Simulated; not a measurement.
# AgLa, PBE: a self-consistent calculation at fixed positions

Program: an electronic-structure code (development build), plane waves with its own PAW datasets. The cell is a known structure type with other elements put in, then strained and with its atoms displaced. It was generated, and needn't be a real material.

## Input

Lengths are in Å, energies in eV and positions fractional. Keys for the starting density, mixing and convergence are left out.

```yaml
crystal:
  lattice:
    - [3.66374, -0.020861, 0.014589]
    - [-0.020861, 3.525794, -0.020474]
    - [0.014589, -0.020474, 3.611727]
  atoms:
    - { symbol: Ag, position: [0.00166, 0.981435, 0.984338] }
    - { symbol: La, position: [0.507096, 0.493187, 0.501527] }
kpoints:
  mp_grid: { grid: [5, 5, 5], shift: [0.5, 0.5, 0.5] }
magnetization:
  spin_polarized: false
scf:
  occupations: { method: gaussian, width: 0.0436 }
  lower_state_search: "off"
hamiltonian:
  pseudopotentials: { kind: paw }
  xc: pbe
basis:
  ecutwfc: 420
```

## Result

- Free energy: -13840.8022 eV per cell, -6920.4011 eV per atom (its zero depends on the PAW datasets)
- Energy extrapolated to zero smearing: -13840.8009 eV per cell
- Valence electrons: 30
- k-points at the start of the run: 63
- Spin: not polarised

Electrons near each atom are the smooth valence density's integral over a sphere (radii in Å: Ag 1.40, La 1.40). The spheres may overlap, only waves up to 11 Å⁻¹ are summed, and the values aren't ionic charges.

| Atom | Electrons |
|---|---|
| Ag 1 | 18.24 |
| La 2 | 8.33 |

Long-wave Fourier components of the smooth valence density, as its integral over the cell times exp(-iG·r), in electrons:

| h k l | d, Å | Re | Im |
|---|---|---|---|
| 1 0 0 | 3.663 | 8.95 | 0.09 |
| 0 0 1 | 3.611 | 8.89 | 1.45 |
| 0 1 0 | 3.525 | 8.86 | 1.42 |
| 1 0 1 | 2.582 | 14.0 | 0.82 |
| 1 0 -1 | 2.562 | 13.9 | -1.30 |
| 1 -1 0 | 2.555 | 13.8 | -1.65 |
| 0 1 -1 | 2.537 | 13.8 | 0.35 |
| 1 1 0 | 2.526 | 13.6 | 1.15 |
| 0 1 1 | 2.509 | 13.3 | 2.41 |
| 1 -1 1 | 2.099 | 7.05 | -0.08 |
| 1 1 -1 | 2.072 | 6.97 | 0.05 |
| 1 -1 -1 | 2.072 | 6.76 | -1.81 |
| 1 1 1 | 2.067 | 6.78 | 1.78 |
| 2 0 0 | 1.832 | 8.16 | -0.23 |

This state isn't known to be the ground state.
